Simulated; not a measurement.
# Hg2SeCl6, PBE: a self-consistent calculation at fixed positions

Program: an electronic-structure code (development build), plane waves with its own PAW datasets. The cell is a crystal's, with a point defect. It was generated, and needn't be a real material.

## Input

Lengths are in Å, energies in eV and positions fractional. Keys for the starting density, mixing and convergence are left out.

```yaml
crystal:
  lattice:
    - [-0.088264, 4.973416, 4.874127]
    - [4.868335, -0.069997, 4.855859]
    - [4.969421, 5.056235, -0.171083]
  atoms:
    - { symbol: Hg, position: [0.250987, 0.256401, 0.237798] }
    - { symbol: Hg, position: [0.73829, 0.755, 0.749368] }
    - { symbol: Se, position: [0.999103, 0.993701, 0.006039] }
    - { symbol: Cl, position: [0.758146, 0.240667, 0.248142] }
    - { symbol: Cl, position: [0.239644, 0.755903, 0.238849] }
    - { symbol: Cl, position: [0.231152, 0.766622, 0.766333] }
    - { symbol: Cl, position: [0.753153, 0.231617, 0.770948] }
    - { symbol: Cl, position: [0.257491, 0.232525, 0.763187] }
    - { symbol: Cl, position: [0.752505, 0.774626, 0.234132] }
kpoints:
  mp_grid: { grid: [3, 3, 3], shift: [0.5, 0.0, 0.5] }
magnetization:
  spin_polarized: false
scf:
  occupations: { method: fermi_dirac }
  lower_state_search: "off"
hamiltonian:
  pseudopotentials: { kind: paw }
  xc: pbe
basis:
  ecutwfc: 420
```

## Result

- Free energy: -39574.4103 eV per cell, -4397.1567 eV per atom (its zero depends on the PAW datasets)
- Energy extrapolated to zero smearing: -39574.3221 eV per cell
- Valence electrons: 98
- k-points at the start of the run: 14
- Spin: not polarised

Electrons near each atom are the smooth valence density's integral over a sphere (radii in Å: Hg 1.40, Se 1.40, Cl 1.28). The spheres may overlap, only waves up to 11 Å⁻¹ are summed, and the values aren't ionic charges.

| Atom | Electrons |
|---|---|
| Hg 1 | 18.28 |
| Hg 2 | 18.29 |
| Se 3 | 14.93 |
| Cl 4 | 6.12 |
| Cl 5 | 6.13 |
| Cl 6 | 6.16 |
| Cl 7 | 6.12 |
| Cl 8 | 6.11 |
| Cl 9 | 6.16 |

Long-wave Fourier components of the smooth valence density, as its integral over the cell times exp(-iG·r), in electrons:

| h k l | d, Å | Re | Im |
|---|---|---|---|
| 0 0 1 | 5.896 | 18.2 | -0.52 |
| 1 0 0 | 5.768 | 13.8 | 0.08 |
| 0 1 0 | 5.736 | 17.1 | 0.46 |
| 1 1 1 | 5.630 | 15.8 | 0.04 |
| 1 0 1 | 5.048 | -8.73 | -3.18 |
| 0 1 1 | 4.960 | -8.71 | 0.56 |
| 1 1 0 | 4.946 | -8.76 | 2.04 |
| 0 1 -1 | 3.588 | 31.6 | -1.38 |
| 1 0 -1 | 3.571 | 31.3 | 0.45 |
| 1 1 2 | 3.541 | 31.2 | 2.21 |
| 1 -1 0 | 3.535 | 31.1 | 1.14 |
| 2 1 1 | 3.480 | 30.8 | 2.34 |
| 1 2 1 | 3.438 | 30.9 | 2.21 |
| 1 0 2 | 3.072 | 9.79 | -0.81 |

This state isn't known to be the ground state.
